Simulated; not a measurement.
# W, PBE0: a self-consistent calculation at fixed positions

Program: an electronic-structure code (development build), plane waves with its own PAW datasets. The cell matches entry 9006490 of the Crystallography Open Database, at 0.962 times its volume per atom.

## Input

Lengths are in Å, energies in eV and positions fractional. Keys for the starting density, mixing and convergence are left out.

```yaml
crystal:
  lattice:
    - [-1.56839615, 1.56839615, 1.56839615]
    - [1.56839615, -1.56839615, 1.56839615]
    - [1.56839615, 1.56839615, -1.56839615]
  atoms:
    - { symbol: W, position: [0.0, 0.0, 0.0], spin: 0.7 }
  symmetry: { detect: false, time_reversal: true }
kpoints:
  mp_grid: { grid: [5, 5, 5], shift: [0, 0, 0] }
magnetization:
  spin_polarized: true
scf:
  occupations: { method: cold, width: 0.0781 }
hamiltonian:
  pseudopotentials: { kind: paw }
  xc: pbe0
basis:
  ecutwfc: 420
```

## Result

The hybrid ran on the mesh above. Its free energy and density were then corrected to a 8×8×8 mesh, by adding the change that a PBE run showed between the two meshes.

- Free energy: -10383.2761 eV per cell, -10383.2761 eV per atom (its zero depends on the PAW datasets)
- Valence electrons: 14
- k-points at the start of the run: 63
- Spin: collinear, with every site's spin moment under 0.01 μB

Electrons near each atom are the smooth valence density's integral over a sphere (radii in Å: W 1.40). The spheres may overlap, only waves up to 11 Å⁻¹ are summed, and the values aren't ionic charges.

| Atom | Electrons |
|---|---|
| W 1 | 12.74 |

Long-wave Fourier components of the smooth valence density, as its integral over the cell times exp(-iG·r), in electrons:

| h k l | d, Å | Re | Im |
|---|---|---|---|
| 0 0 1 | 2.218 | 4.67 | 0.00 |
| 0 1 0 | 2.218 | 4.67 | 0.00 |
| 0 1 -1 | 2.218 | 4.67 | 0.00 |
| 1 0 0 | 2.218 | 4.67 | 0.00 |
| 1 0 -1 | 2.218 | 4.68 | 0.00 |
| 1 -1 0 | 2.218 | 4.67 | 0.00 |
| 1 1 -1 | 1.568 | 2.04 | 0.00 |
| 1 -1 1 | 1.568 | 2.04 | 0.00 |
| 1 -1 -1 | 1.568 | 2.04 | 0.00 |
| 0 1 1 | 1.281 | 0.96 | 0.00 |
| 0 1 -2 | 1.281 | 0.96 | 0.00 |
| 0 2 -1 | 1.281 | 0.96 | 0.00 |
| 1 0 1 | 1.281 | 0.96 | 0.00 |
| 1 1 0 | 1.281 | 0.96 | 0.00 |

This state isn't known to be the ground state.
